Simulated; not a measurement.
# Sb2Li2Fe2O, r2SCAN +U: a self-consistent calculation at fixed positions

Program: an electronic-structure code (development build), plane waves with its own PAW datasets. The cell is a known structure type with other elements put in, at an estimated volume. It was generated, and needn't be a real material.

## Input

Lengths are in Å, energies in eV and positions fractional. Keys for the starting density, mixing and convergence are left out.

```yaml
crystal:
  lattice:
    - [0.0, 3.92006348, 0.0]
    - [3.92006348, 0.0, 0.0]
    - [1.96003123, 1.96003123, -7.815358]
  atoms:
    - { symbol: Sb, position: [0.12149, 0.12149, 0.75702] }
    - { symbol: Sb, position: [0.87851, 0.87851, 0.24298] }
    - { symbol: Li, position: [0.3188, 0.3188, 0.3624] }
    - { symbol: Li, position: [0.6812, 0.6812, 0.6376] }
    - { symbol: Fe, position: [0.5, 0.0, 0.0] }
    - { symbol: Fe, position: [0.0, 0.5, 0.0] }
    - { symbol: O, position: [0.5, 0.5, 0.0] }
kpoints:
  mp_grid: { grid: [5, 5, 3], shift: [0.0, 0.0, 0.0] }
magnetization:
  spin_polarized: true
scf:
  occupations: { method: fermi_dirac }
hamiltonian:
  pseudopotentials: { kind: paw }
  xc: r2scan
  hubbard:
    projectors: all-electron-ortho-atomic
    sites: [{ species: Fe, l: d, u: 6.91, j: 0.94 }]
basis:
  ecutwfc: 500
```

## Result

- Free energy: -22945.4621 eV per cell, -3277.9232 eV per atom (its zero depends on the PAW datasets)
- Energy extrapolated to zero smearing: -22945.4253 eV per cell
- Valence electrons: 74
- k-points at the start of the run: 24
- Spin: collinear
- Total spin moment of the cell: about 6.5 μB

Electrons near each atom are the smooth valence density's integral over a sphere (radii in Å: Sb 1.40, Li 1.40, Fe 1.40, O 0.95). The spheres may overlap, only waves up to 11 Å⁻¹ are summed, and the values aren't ionic charges. The spin moments are the program's own, from other spheres that don't overlap.

| Atom | Electrons | Spin moment, μB |
|---|---|---|
| Sb 1 | 13.30 | -0.20 |
| Sb 2 | 13.30 | -0.20 |
| Li 3 | 2.52 | 0.00 |
| Li 4 | 2.52 | 0.00 |
| Fe 5 | 15.77 | 3.19 |
| Fe 6 | 15.77 | 3.19 |
| O 7 | 5.85 | 0.15 |

Long-wave Fourier components of the smooth valence density, as its integral over the cell times exp(-iG·r), in electrons:

| h k l | d, Å | Re | Im |
|---|---|---|---|
| 0 0 1 | 7.815 | 33.5 | 0.00 |
| 0 0 2 | 3.908 | 8.50 | 0.00 |
| 0 1 0 | 3.802 | 8.61 | 0.00 |
| 0 1 1 | 3.802 | 8.61 | 0.00 |
| 1 0 0 | 3.802 | 8.61 | 0.00 |
| 1 0 1 | 3.802 | 8.61 | 0.00 |
| 0 1 2 | 3.132 | -13.1 | 0.00 |
| 0 1 -1 | 3.132 | -13.1 | 0.00 |
| 1 0 2 | 3.132 | -13.1 | 0.00 |
| 1 0 -1 | 3.132 | -13.1 | 0.00 |
| 1 1 1 | 2.772 | 2.65 | 0.00 |
| 1 -1 0 | 2.772 | 2.65 | 0.00 |
| 1 1 0 | 2.612 | -18.2 | 0.00 |
| 1 1 2 | 2.612 | -18.2 | 0.00 |

This state isn't known to be the ground state.
